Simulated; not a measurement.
# In2Sm2Ag4, PBE: a self-consistent calculation at fixed positions

Program: an electronic-structure code (development build), plane waves with its own PAW datasets. The cell is strained, with displaced atoms. It was generated, and needn't be a real material.

## Input

Lengths are in Å, energies in eV and positions fractional. Keys for the starting density, mixing and convergence are left out.

```yaml
crystal:
  lattice:
    - [-3.509364, 0.018979, 3.534653]
    - [3.495403, 0.020358, 3.520692]
    - [0.001379, 6.879684, 0.039337]
  atoms:
    - { symbol: In, position: [0.988836, 0.969134, 0.990188] }
    - { symbol: In, position: [0.518991, 0.501437, 0.483081] }
    - { symbol: Sm, position: [0.958723, 0.01445, 0.470478] }
    - { symbol: Sm, position: [0.49769, 0.499229, 0.99468] }
    - { symbol: Ag, position: [0.994456, 0.462819, 0.260266] }
    - { symbol: Ag, position: [0.490787, 0.97074, 0.73835] }
    - { symbol: Ag, position: [0.011888, 0.544729, 0.763204] }
    - { symbol: Ag, position: [0.523532, 0.05062, 0.255885] }
kpoints:
  mp_grid: { grid: [4, 4, 3], shift: [0.5, 0.5, 0.5] }
magnetization:
  spin_polarized: false
scf:
  occupations: { method: fermi_dirac }
  lower_state_search: "off"
hamiltonian:
  pseudopotentials: { kind: paw }
  xc: pbe
basis:
  ecutwfc: 420
```

## Result

- Free energy: -58039.4317 eV per cell, -7254.9290 eV per atom (its zero depends on the PAW datasets)
- Energy extrapolated to zero smearing: -58038.6168 eV per cell
- Valence electrons: 134
- k-points at the start of the run: 24
- Spin: not polarised

Electrons near each atom are the smooth valence density's integral over a sphere (radii in Å: In 1.40, Sm 1.40, Ag 1.40). The spheres may overlap, only waves up to 11 Å⁻¹ are summed, and the values aren't ionic charges.

| Atom | Electrons |
|---|---|
| In 1 | 11.52 |
| In 2 | 11.53 |
| Sm 3 | 13.85 |
| Sm 4 | 13.76 |
| Ag 5 | 18.21 |
| Ag 6 | 18.12 |
| Ag 7 | 18.15 |
| Ag 8 | 18.23 |

Long-wave Fourier components of the smooth valence density, as its integral over the cell times exp(-iG·r), in electrons:

| h k l | d, Å | Re | Im |
|---|---|---|---|
| 0 0 1 | 6.879 | -1.33 | -2.66 |
| 1 0 0 | 4.981 | -0.21 | 5.79 |
| 0 1 0 | 4.961 | -0.25 | -0.44 |
| 1 0 1 | 4.049 | 4.45 | -4.50 |
| 0 1 1 | 4.040 | -20.4 | 3.04 |
| 1 0 -1 | 4.020 | -6.17 | -2.60 |
| 0 1 -1 | 4.008 | 10.3 | 3.34 |
| 1 1 0 | 3.527 | -16.1 | 7.13 |
| 1 -1 0 | 3.502 | -18.7 | 0.82 |
| 0 0 2 | 3.440 | -19.3 | 10.1 |
| 1 1 1 | 3.153 | 2.28 | -0.02 |
| 1 1 -1 | 3.125 | 0.22 | 4.69 |
| 1 -1 -1 | 3.122 | -0.05 | -1.83 |
| 1 -1 1 | 3.121 | 3.82 | -5.12 |

This state isn't known to be the ground state.
